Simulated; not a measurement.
# Sr2F2Cl2, PBE: a self-consistent calculation at fixed positions

Program: an electronic-structure code (development build), plane waves with its own PAW datasets. The cell matches entry 9013892 of the Crystallography Open Database, at 1.033 times its volume per atom.

## Input

Lengths are in Å, energies in eV and positions fractional. Keys for the starting density, mixing and convergence are left out.

```yaml
crystal:
  lattice:
    - [4.170773, 0.0, 0.0]
    - [0.0, 4.170773, 0.0]
    - [0.0, 0.0, 7.033574]
  atoms:
    - { symbol: Sr, position: [0.25, 0.25, 0.2015] }
    - { symbol: Sr, position: [0.75, 0.75, 0.7985] }
    - { symbol: F, position: [0.75, 0.25, 0.0] }
    - { symbol: F, position: [0.25, 0.75, 0.0] }
    - { symbol: Cl, position: [0.25, 0.25, 0.6429] }
    - { symbol: Cl, position: [0.75, 0.75, 0.3571] }
kpoints:
  mp_grid: { grid: [4, 4, 3], shift: [0.0, 0.0, 0.0] }
magnetization:
  spin_polarized: false
scf:
  occupations: { method: gaussian, width: 0.0665 }
  lower_state_search: "off"
hamiltonian:
  pseudopotentials: { kind: paw }
  xc: pbe
basis:
  ecutwfc: 420
```

## Result

- Free energy: -10878.1076 eV per cell, -1813.0179 eV per atom (its zero depends on the PAW datasets)
- Energy extrapolated to zero smearing: -10878.1076 eV per cell
- Valence electrons: 48
- k-points at the start of the run: 12
- Spin: not polarised

Electrons near each atom are the smooth valence density's integral over a sphere (radii in Å: Sr 1.40, F 0.96, Cl 1.28). The spheres may overlap, only waves up to 11 Å⁻¹ are summed, and the values aren't ionic charges.

| Atom | Electrons |
|---|---|
| Sr 1 | 7.99 |
| Sr 2 | 7.99 |
| F 3 | 6.72 |
| F 4 | 6.72 |
| Cl 5 | 6.25 |
| Cl 6 | 6.25 |

Long-wave Fourier components of the smooth valence density, as its integral over the cell times exp(-iG·r), in electrons:

| h k l | d, Å | Re | Im |
|---|---|---|---|
| 0 0 1 | 7.034 | 10.7 | 0.00 |
| 0 1 1 | 3.587 | -3.73 | 0.00 |
| 0 1 -1 | 3.587 | 3.73 | 0.00 |
| 1 0 1 | 3.587 | -3.73 | 0.00 |
| 1 0 -1 | 3.587 | 3.73 | 0.00 |
| 0 0 2 | 3.517 | 1.03 | 0.00 |
| 1 1 0 | 2.949 | -5.07 | 0.00 |
| 1 -1 0 | 2.949 | 5.07 | 0.00 |
| 1 1 1 | 2.720 | 11.8 | 0.00 |
| 1 1 -1 | 2.720 | 11.8 | 0.00 |
| 1 -1 1 | 2.720 | -11.8 | 0.00 |
| 1 -1 -1 | 2.720 | -11.8 | 0.00 |
| 0 1 2 | 2.689 | -10.4 | 0.00 |
| 0 1 -2 | 2.689 | 10.4 | 0.00 |

This state isn't known to be the ground state.
